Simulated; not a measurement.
# IrMg2Bi2, revPBE: a self-consistent calculation at fixed positions

Program: an electronic-structure code (development build), plane waves with its own PAW datasets. The cell is a known structure type with other elements put in, then strained and with its atoms displaced. It was generated, and needn't be a real material.

## Input

Lengths are in Å, energies in eV and positions fractional. Keys for the starting density, mixing and convergence are left out.

```yaml
crystal:
  lattice:
    - [4.801473, -0.02798, -0.027036]
    - [-2.424967, 4.108346, 0.05161]
    - [-0.043793, 0.071246, 7.429329]
  atoms:
    - { symbol: Ir, position: [0.993927, 0.99766, 0.00561] }
    - { symbol: Mg, position: [0.361912, 0.689395, 0.621467] }
    - { symbol: Mg, position: [0.662774, 0.298318, 0.381104] }
    - { symbol: Bi, position: [0.32104, 0.674476, 0.260613] }
    - { symbol: Bi, position: [0.664861, 0.373938, 0.784504] }
kpoints:
  mp_grid: { grid: [5, 5, 3], shift: [0.5, 0.0, 0.5] }
magnetization:
  spin_polarized: false
scf:
  occupations: { method: fermi_dirac }
  lower_state_search: "off"
hamiltonian:
  pseudopotentials: { kind: paw }
  xc: revpbe
basis:
  ecutwfc: 420
```

## Result

- Free energy: -40609.0066 eV per cell, -8121.8013 eV per atom (its zero depends on the PAW datasets)
- Energy extrapolated to zero smearing: -40608.9393 eV per cell
- Valence electrons: 67
- k-points at the start of the run: 38
- Spin: not polarised

Electrons near each atom are the smooth valence density's integral over a sphere (radii in Å: Ir 1.40, Mg 1.40, Bi 1.40). The spheres may overlap, only waves up to 11 Å⁻¹ are summed, and the values aren't ionic charges.

| Atom | Electrons |
|---|---|
| Ir 1 | 15.45 |
| Mg 2 | 8.91 |
| Mg 3 | 8.90 |
| Bi 4 | 12.93 |
| Bi 5 | 12.82 |

Long-wave Fourier components of the smooth valence density, as its integral over the cell times exp(-iG·r), in electrons:

| h k l | d, Å | Re | Im |
|---|---|---|---|
| 0 0 1 | 7.428 | 4.12 | -0.74 |
| 1 -1 0 | 4.162 | -5.25 | -0.42 |
| 1 0 0 | 4.121 | -6.42 | 0.74 |
| 0 1 0 | 4.094 | -4.65 | 1.86 |
| 0 0 2 | 3.714 | -5.42 | 4.55 |
| 1 -1 -1 | 3.662 | 9.90 | -6.87 |
| 0 1 1 | 3.614 | 19.4 | -4.57 |
| 1 0 -1 | 3.604 | 25.3 | 3.91 |
| 1 0 1 | 3.603 | 9.37 | 0.46 |
| 1 -1 1 | 3.602 | 25.6 | 1.08 |
| 0 1 -1 | 3.557 | 9.08 | 1.36 |
| 1 -1 -2 | 2.798 | 1.42 | 4.06 |
| 0 1 2 | 2.777 | 30.6 | -4.36 |
| 1 0 -2 | 2.759 | 27.4 | 3.01 |

This state isn't known to be the ground state.
